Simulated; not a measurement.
# O8Cu2Al4, a composed functional: a self-consistent calculation at fixed positions

Program: an electronic-structure code (development build), plane waves with its own PAW datasets. The cell is strained, with displaced atoms. It was generated, and needn't be a real material.

## Input

Lengths are in Å, energies in eV and positions fractional. Keys for the starting density, mixing and convergence are left out.

```yaml
crystal:
  lattice:
    - [-0.003927, 4.122737, 4.110553]
    - [4.16789, -0.031519, 4.138145]
    - [4.182711, 4.16515, -0.04634]
  atoms:
    - { symbol: O, position: [0.373012, 0.372366, 0.384694] }
    - { symbol: O, position: [0.378634, 0.874008, 0.872909] }
    - { symbol: O, position: [0.372934, 0.373492, 0.881811] }
    - { symbol: O, position: [0.873444, 0.369885, 0.887741] }
    - { symbol: O, position: [0.872147, 0.37477, 0.378519] }
    - { symbol: O, position: [0.882317, 0.872399, 0.873405] }
    - { symbol: O, position: [0.373169, 0.868858, 0.38304] }
    - { symbol: O, position: [0.884117, 0.868698, 0.371067] }
    - { symbol: Cu, position: [0.001401, 0.998404, 0.992989] }
    - { symbol: Cu, position: [0.257944, 0.239436, 0.251725] }
    - { symbol: Al, position: [0.618449, 0.632368, 0.62294] }
    - { symbol: Al, position: [0.128322, 0.62305, 0.624811] }
    - { symbol: Al, position: [0.630486, 0.618134, 0.111804] }
    - { symbol: Al, position: [0.618997, 0.128493, 0.617127] }
kpoints:
  mp_grid: { grid: [4, 4, 4], shift: [0.0, 0.5, 0.5] }
magnetization:
  spin_polarized: false
scf:
  occupations: { method: gaussian, width: 0.0135 }
  lower_state_search: "off"
hamiltonian:
  pseudopotentials: { kind: paw }
  xc: { exchange: rpbe, correlation: vwn5 }
basis:
  ecutwfc: 420
```

## Result

- Free energy: -20163.2641 eV per cell, -1440.2332 eV per atom (its zero depends on the PAW datasets)
- Energy extrapolated to zero smearing: -20163.2632 eV per cell
- Valence electrons: 98
- k-points at the start of the run: 32
- Spin: not polarised

Electrons near each atom are the smooth valence density's integral over a sphere (radii in Å: O 0.95, Cu 1.40, Al 1.40). The spheres may overlap, only waves up to 11 Å⁻¹ are summed, and the values aren't ionic charges.

| Atom | Electrons |
|---|---|
| O 1 | 5.81 |
| O 2 | 5.81 |
| O 3 | 5.78 |
| O 4 | 5.80 |
| O 5 | 5.76 |
| O 6 | 5.80 |
| O 7 | 5.80 |
| O 8 | 5.77 |
| Cu 9 | 20.18 |
| Cu 10 | 19.99 |
| Al 11 | 2.52 |
| Al 12 | 2.56 |
| Al 13 | 2.51 |
| Al 14 | 2.51 |

Long-wave Fourier components of the smooth valence density, as the integral over the cell of the density times exp(-iG·r), in electrons:

| h k l | d, Å | Re | Im |
|---|---|---|---|
| 0 0 1 | 4.845 | 14.5 | -14.0 |
| 0 1 0 | 4.822 | 15.7 | -14.5 |
| 1 0 0 | 4.779 | 14.2 | -15.3 |
| 1 1 1 | 4.773 | 14.7 | 15.3 |
| 0 1 1 | 4.177 | -0.25 | -0.04 |
| 1 0 1 | 4.159 | 0.76 | 1.52 |
| 1 1 0 | 4.147 | 0.47 | -0.23 |
| 0 1 -1 | 2.963 | 28.7 | -0.12 |
| 1 1 2 | 2.951 | 28.6 | 0.94 |
| 1 0 -1 | 2.950 | 28.6 | -0.38 |
| 1 -1 0 | 2.944 | 28.5 | -2.39 |
| 1 2 1 | 2.936 | 28.6 | 2.00 |
| 2 1 1 | 2.911 | 28.5 | 0.05 |
| 0 1 2 | 2.525 | 11.5 | 13.5 |

This state isn't known to be the ground state.
